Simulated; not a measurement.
# YP2, LDA: a self-consistent calculation at fixed positions

Program: an electronic-structure code (development build), plane waves with its own PAW datasets. The cell is a known structure type with other elements put in, at an estimated volume, with no exact symmetry. It was generated, and needn't be a real material.

## Input

Lengths are in Å, energies in eV and positions fractional. Keys for the starting density, mixing and convergence are left out.

```yaml
crystal:
  lattice:
    - [-0.07032833, 4.25245068, 0.15292155]
    - [4.36968823, -0.07032833, -0.0214108]
    - [2.16769641, 1.96238538, -3.68764225]
  atoms:
    - { symbol: "Y", position: [0.963337, 0.984501, 0.006065] }
    - { symbol: P, position: [0.415275, 0.420672, 0.224847] }
    - { symbol: P, position: [0.642541, 0.620688, 0.753976] }
kpoints:
  mp_grid: { grid: [5, 5, 5], shift: [0.0, 0.5, 0.0] }
magnetization:
  spin_polarized: false
scf:
  occupations: { method: fermi_dirac }
  lower_state_search: "off"
hamiltonian:
  pseudopotentials: { kind: paw }
  xc: lda
basis:
  ecutwfc: 420
```

## Result

- Free energy: -5197.6905 eV per cell, -1732.5635 eV per atom (its zero depends on the PAW datasets)
- Energy extrapolated to zero smearing: -5197.6567 eV per cell
- Valence electrons: 21
- k-points at the start of the run: 63
- Spin: not polarised

Electrons near each atom are the smooth valence density's integral over a sphere (radii in Å: Y 1.40, P 1.39). The spheres may overlap, only waves up to 11 Å⁻¹ are summed, and the values aren't ionic charges.

| Atom | Electrons |
|---|---|
| Y 1 | 8.82 |
| P 2 | 5.09 |
| P 3 | 5.10 |

Long-wave Fourier components of the smooth valence density, as its integral over the cell times exp(-iG·r), in electrons:

| h k l | d, Å | Re | Im |
|---|---|---|---|
| 1 0 0 | 3.808 | 2.41 | 2.32 |
| 0 1 1 | 3.787 | 3.05 | 0.64 |
| 0 1 0 | 3.760 | 2.23 | 1.25 |
| 0 0 1 | 3.746 | 6.78 | -0.24 |
| 1 0 1 | 3.586 | 2.55 | 1.67 |
| 1 -1 0 | 3.094 | 9.21 | 0.53 |
| 1 1 1 | 2.996 | 8.38 | 0.67 |
| 1 -1 -1 | 2.455 | 4.12 | 0.69 |
| 1 1 0 | 2.391 | 4.19 | 1.05 |
| 1 -1 1 | 2.322 | 4.18 | 0.34 |
| 1 1 2 | 2.291 | 3.60 | 0.88 |
| 1 0 -1 | 2.221 | 3.91 | 0.73 |
| 0 2 1 | 2.184 | 4.54 | 0.28 |
| 0 1 2 | 2.176 | 4.03 | 0.07 |

This state isn't known to be the ground state.
